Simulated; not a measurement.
# Co2Se4, HSE06: a self-consistent calculation at fixed positions

Program: an electronic-structure code (development build), plane waves with its own PAW datasets. The cell is a known structure type with other elements put in, at an estimated volume. It was generated, and needn't be a real material.

## Input

Lengths are in Å, energies in eV and positions fractional. Keys for the starting density, mixing and convergence are left out.

```yaml
crystal:
  lattice:
    - [4.843284, 0.0, 0.0]
    - [0.0, 5.831297, 0.0]
    - [0.0, 0.0, 3.615324]
  atoms:
    - { symbol: Co, position: [0.0, 0.0, 0.0], spin: 3.0 }
    - { symbol: Co, position: [0.5, 0.5, 0.5], spin: -3.0 }
    - { symbol: Se, position: [0.2134, 0.369, 0.0], spin: 0.0 }
    - { symbol: Se, position: [0.7866, 0.631, 0.0], spin: 0.0 }
    - { symbol: Se, position: [0.7134, 0.131, 0.5], spin: 0.0 }
    - { symbol: Se, position: [0.2866, 0.869, 0.5], spin: 0.0 }
kpoints:
  mp_grid: { grid: [4, 3, 5], shift: [0, 0, 0] }
magnetization:
  spin_polarized: true
scf:
  occupations: { method: fermi_dirac, width: 0.0124 }
hamiltonian:
  pseudopotentials: { kind: paw }
  xc: hse06
basis:
  ecutwfc: 420
```

## Result

- Free energy: -32132.3745 eV per cell, -5355.3958 eV per atom (its zero depends on the PAW datasets)
- Energy extrapolated to zero smearing: -32132.3741 eV per cell
- Valence electrons: 98
- k-points at the start of the run: 21
- Spin: collinear
- Total spin moment of the cell: about -2.0 μB

Electrons near each atom are the smooth valence density's integral over a sphere (radii in Å: Co 1.39, Se 1.40). The spheres may overlap, only waves up to 11 Å⁻¹ are summed, and the values aren't ionic charges. The spin moments are the program's own, from other spheres that don't overlap.

| Atom | Electrons | Spin moment, μB |
|---|---|---|
| Co 1 | 17.04 | -1.28 |
| Co 2 | 17.04 | -1.28 |
| Se 3 | 15.11 | 0.09 |
| Se 4 | 15.11 | 0.09 |
| Se 5 | 15.11 | 0.09 |
| Se 6 | 15.11 | 0.09 |

Long-wave Fourier components of the smooth valence density, as its integral over the cell times exp(-iG·r), in electrons:

| h k l | d, Å | Re | Im |
|---|---|---|---|
| 1 1 0 | 3.726 | 20.2 | 0.00 |
| 1 -1 0 | 3.726 | 20.2 | 0.00 |
| 0 1 1 | 3.073 | -4.27 | 0.00 |
| 0 1 -1 | 3.073 | -4.27 | 0.00 |
| 0 2 0 | 2.916 | 21.7 | 0.00 |
| 1 0 1 | 2.897 | 34.5 | 0.00 |
| 1 0 -1 | 2.897 | 34.5 | 0.00 |
| 1 1 1 | 2.595 | -27.8 | 0.00 |
| 1 1 -1 | 2.595 | -27.8 | 0.00 |
| 1 -1 1 | 2.595 | 27.8 | 0.00 |
| 1 -1 -1 | 2.595 | 27.8 | 0.00 |
| 1 2 0 | 2.498 | 37.0 | 0.00 |
| 1 -2 0 | 2.498 | -37.0 | 0.00 |
| 2 0 0 | 2.422 | -11.2 | 0.00 |

This state isn't known to be the ground state.
